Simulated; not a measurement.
# Th2TeN2, revPBE: a self-consistent calculation at fixed positions

Program: an electronic-structure code (development build), plane waves with its own PAW datasets. The cell matches entry 2106252 of the Crystallography Open Database, at 0.977 times its volume per atom.

## Input

Lengths are in Å, energies in eV and positions fractional. Keys for the starting density, mixing and convergence are left out.

```yaml
crystal:
  lattice:
    - [0.0, 4.061545, 0.0]
    - [4.061545, 0.0, 0.0]
    - [2.030772, 2.030772, -6.455573]
  atoms:
    - { symbol: Th, position: [0.344, 0.344, 0.312] }
    - { symbol: Th, position: [0.656, 0.656, 0.688] }
    - { symbol: Te, position: [0.0, 0.0, 0.0] }
    - { symbol: "N", position: [0.25, 0.75, 0.5] }
    - { symbol: "N", position: [0.75, 0.25, 0.5] }
kpoints:
  mp_grid: { grid: [5, 5, 3], shift: [0.5, 0.5, 0.5] }
magnetization:
  spin_polarized: false
scf:
  occupations: { method: cold, width: 0.1032 }
  lower_state_search: "off"
hamiltonian:
  pseudopotentials: { kind: paw }
  xc: revpbe
basis:
  ecutwfc: 420
```

## Result

- Free energy: -34258.4792 eV per cell, -6851.6958 eV per atom (its zero depends on the PAW datasets)
- Energy extrapolated to zero smearing: -34258.4792 eV per cell
- Valence electrons: 50
- k-points at the start of the run: 24
- Spin: not polarised

Electrons near each atom are the smooth valence density's integral over a sphere (radii in Å: Th 1.40, Te 1.40, N 1.02). The spheres may overlap, only waves up to 11 Å⁻¹ are summed, and the values aren't ionic charges.

| Atom | Electrons |
|---|---|
| Th 1 | 8.69 |
| Th 2 | 8.69 |
| Te 3 | 14.22 |
| N 4 | 4.97 |
| N 5 | 4.97 |

Long-wave Fourier components of the smooth valence density, as its integral over the cell times exp(-iG·r), in electrons:

| h k l | d, Å | Re | Im |
|---|---|---|---|
| 0 0 1 | 6.456 | -2.42 | 0.00 |
| 0 1 0 | 3.874 | 4.97 | 0.00 |
| 0 1 1 | 3.874 | 4.97 | 0.00 |
| 1 0 0 | 3.874 | 4.97 | 0.00 |
| 1 0 1 | 3.874 | 4.97 | 0.00 |
| 0 0 2 | 3.228 | 11.2 | 0.00 |
| 0 1 2 | 2.954 | 16.7 | 0.00 |
| 1 0 2 | 2.954 | 16.7 | 0.00 |
| 1 0 -1 | 2.954 | 16.7 | 0.00 |
| 0 1 -1 | 2.954 | 16.7 | 0.00 |
| 1 1 1 | 2.872 | 9.27 | 0.00 |
| 1 -1 0 | 2.872 | 9.27 | 0.00 |
| 1 -1 -1 | 2.624 | 12.3 | 0.00 |
| 1 1 0 | 2.624 | 12.3 | 0.00 |

This state isn't known to be the ground state.
